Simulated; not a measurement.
# VAs, PBE: a self-consistent calculation at fixed positions

Program: an electronic-structure code (development build), plane waves with its own PAW datasets. The cell is a known structure type with other elements put in, then strained and with its atoms displaced. It was generated, and needn't be a real material.

## Input

Lengths are in Å, energies in eV and positions fractional. Keys for the starting density, mixing and convergence are left out.

```yaml
crystal:
  lattice:
    - [-0.007557, 2.98967, 2.879079]
    - [2.659026, 0.031525, 2.839997]
    - [2.6813, 2.972861, 0.009251]
  atoms:
    - { symbol: V, position: [0.000898, 0.05149, 0.938037] }
    - { symbol: As, position: [0.155066, 0.252192, 0.275503] }
kpoints:
  mp_grid: { grid: [6, 6, 6], shift: [0.0, 0.5, 0.5] }
magnetization:
  spin_polarized: false
scf:
  occupations: { method: fermi_dirac }
  lower_state_search: "off"
hamiltonian:
  pseudopotentials: { kind: paw }
  xc: pbe
basis:
  ecutwfc: 420
```

## Result

- Free energy: -7767.3011 eV per cell, -3883.6506 eV per atom (its zero depends on the PAW datasets)
- Energy extrapolated to zero smearing: -7767.2261 eV per cell
- Valence electrons: 28
- k-points at the start of the run: 108
- Spin: not polarised

Electrons near each atom are the smooth valence density's integral over a sphere (radii in Å: V 1.40, As 1.40). The spheres may overlap, only waves up to 11 Å⁻¹ are summed, and the values aren't ionic charges.

| Atom | Electrons |
|---|---|
| V 1 | 12.21 |
| As 2 | 14.40 |

Long-wave Fourier components of the smooth valence density, as its integral over the cell times exp(-iG·r), in electrons:

| h k l | d, Å | Re | Im |
|---|---|---|---|
| 1 0 0 | 3.284 | 14.8 | -8.90 |
| 1 1 1 | 3.271 | 4.37 | 10.2 |
| 0 0 1 | 3.261 | 6.35 | -7.13 |
| 0 1 0 | 3.225 | 8.11 | -13.3 |
| 1 0 1 | 2.965 | -1.47 | -1.16 |
| 1 1 0 | 2.854 | -0.54 | -8.02 |
| 0 1 1 | 2.674 | -1.55 | 2.13 |
| 2 1 1 | 2.074 | 9.90 | 6.66 |
| 0 1 -1 | 2.039 | 11.6 | -2.75 |
| 1 1 2 | 1.991 | 11.8 | 4.24 |
| 1 -1 0 | 1.980 | 11.3 | 5.90 |
| 1 0 -1 | 1.962 | 10.3 | 2.65 |
| 1 2 1 | 1.941 | 11.8 | 1.30 |
| 2 1 2 | 1.772 | 9.04 | -1.91 |

This state isn't known to be the ground state.
